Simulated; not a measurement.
# Au2InYb, r2SCAN0: a self-consistent calculation at fixed positions

Program: an electronic-structure code (development build), plane waves with its own PAW datasets. The cell matches entry 1510437 of the Crystallography Open Database, at 0.983 times its volume per atom.

## Input

Lengths are in Å, energies in eV and positions fractional. Keys for the starting density, mixing and convergence are left out.

```yaml
crystal:
  lattice:
    - [0.0, 3.410447, 3.410447]
    - [3.410447, 0.0, 3.410447]
    - [3.410447, 3.410447, 0.0]
  atoms:
    - { symbol: Au, position: [0.25, 0.25, 0.25] }
    - { symbol: Au, position: [0.75, 0.75, 0.75] }
    - { symbol: In, position: [0.0, 0.0, 0.0] }
    - { symbol: Yb, position: [0.5, 0.5, 0.5] }
kpoints:
  mp_grid: { grid: [3, 3, 3], shift: [0, 0, 0] }
magnetization:
  spin_polarized: false
scf:
  occupations: { method: fermi_dirac }
hamiltonian:
  pseudopotentials: { kind: paw }
  xc: r2scan0
basis:
  ecutwfc: 500
```

## Result

The hybrid ran on the mesh above. Its free energy and density were then corrected to a 5×5×5 mesh, by adding the change that an r2SCAN run showed between the two meshes.

- Free energy: -45735.6245 eV per cell, -11433.9061 eV per atom (its zero depends on the PAW datasets)
- Valence electrons: 75
- k-points at the start of the run: 4
- Spin: not polarised

Electrons near each atom are the smooth valence density's integral over a sphere (radii in Å: Au 1.40, In 1.40, Yb 1.40). The spheres may overlap, only waves up to 11 Å⁻¹ are summed, and the values aren't ionic charges.

| Atom | Electrons |
|---|---|
| Au 1 | 17.98 |
| Au 2 | 17.98 |
| In 3 | 11.49 |
| Yb 4 | 22.24 |

Long-wave Fourier components of the smooth valence density, as the integral over the cell of the density times exp(-iG·r), in electrons:

| h k l | d, Å | Re | Im |
|---|---|---|---|
| 0 0 1 | 3.938 | -9.67 | 0.00 |
| 0 1 0 | 3.938 | -9.67 | 0.00 |
| 1 0 0 | 3.938 | -9.67 | 0.00 |
| 1 1 1 | 3.938 | -9.67 | 0.00 |
| 0 1 1 | 3.410 | 0.03 | 0.00 |
| 1 0 1 | 3.410 | 0.03 | 0.00 |
| 1 1 0 | 3.410 | 0.03 | 0.00 |
| 0 1 -1 | 2.412 | 38.9 | 0.00 |
| 1 0 -1 | 2.412 | 38.9 | 0.00 |
| 1 1 2 | 2.412 | 38.9 | 0.00 |
| 1 2 1 | 2.412 | 38.9 | 0.00 |
| 1 -1 0 | 2.412 | 38.9 | 0.00 |
| 2 1 1 | 2.412 | 38.9 | 0.00 |
| 0 1 2 | 2.057 | -7.42 | 0.00 |

This state isn't known to be the ground state.
